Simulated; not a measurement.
# NaScSe2, LC-ωPBE: a self-consistent calculation at fixed positions

Program: an electronic-structure code (development build), plane waves with its own PAW datasets. The cell matches entry 7062019 of the Crystallography Open Database, at 0.993 times its volume per atom.

## Input

Lengths are in Å, energies in eV and positions fractional. Keys for the starting density, mixing and convergence are left out.

```yaml
crystal:
  lattice:
    - [1.954833, 3.38587, 0.0]
    - [-1.954833, 3.38587, 0.0]
    - [0.0, -2.257243, 6.886054]
  atoms:
    - { symbol: Na, position: [0.0, 0.0, 0.0] }
    - { symbol: Sc, position: [0.5, 0.5, 0.5] }
    - { symbol: Se, position: [0.23958, 0.23958, 0.71874] }
    - { symbol: Se, position: [0.76042, 0.76042, 0.28126] }
kpoints:
  mp_grid: { grid: [3, 3, 2], shift: [0, 0, 0] }
magnetization:
  spin_polarized: false
scf:
  occupations: { method: fermi_dirac, width: 0.0156 }
hamiltonian:
  pseudopotentials: { kind: paw }
  xc: lc_wpbe
basis:
  ecutwfc: 420
```

## Result

The hybrid ran on the mesh above. Its free energy and density were then corrected to a 5×5×3 mesh, by adding the change that a PBE run showed between the two meshes.

- Free energy: -14571.3281 eV per cell, -3642.8320 eV per atom (its zero depends on the PAW datasets)
- Valence electrons: 52
- k-points at the start of the run: 8
- Spin: not polarised

Electrons near each atom are the smooth valence density's integral over a sphere (radii in Å: Na 1.40, Sc 1.40, Se 1.40). The spheres may overlap, only waves up to 11 Å⁻¹ are summed, and the values aren't ionic charges.

| Atom | Electrons |
|---|---|
| Na 1 | 8.22 |
| Sc 2 | 9.37 |
| Se 3 | 15.20 |
| Se 4 | 15.20 |

Long-wave Fourier components of the smooth valence density, as its integral over the cell times exp(-iG·r), in electrons:

| h k l | d, Å | Re | Im |
|---|---|---|---|
| 0 0 1 | 6.886 | -7.03 | 0.00 |
| 0 0 2 | 3.443 | -8.17 | 0.00 |
| 0 1 0 | 3.341 | 1.76 | 0.00 |
| 1 1 -1 | 3.341 | 1.75 | 0.00 |
| 1 0 0 | 3.341 | 1.76 | 0.00 |
| 0 1 -1 | 3.217 | -9.39 | 0.00 |
| 1 1 0 | 3.217 | -9.38 | 0.00 |
| 1 0 -1 | 3.217 | -9.39 | 0.00 |
| 0 1 1 | 2.832 | 32.6 | 0.00 |
| 1 1 -2 | 2.832 | 32.6 | 0.00 |
| 1 0 1 | 2.832 | 32.6 | 0.00 |
| 0 1 -2 | 2.619 | 7.21 | 0.00 |
| 1 1 1 | 2.619 | 7.20 | 0.00 |
| 1 0 -2 | 2.619 | 7.21 | 0.00 |

This state isn't known to be the ground state.
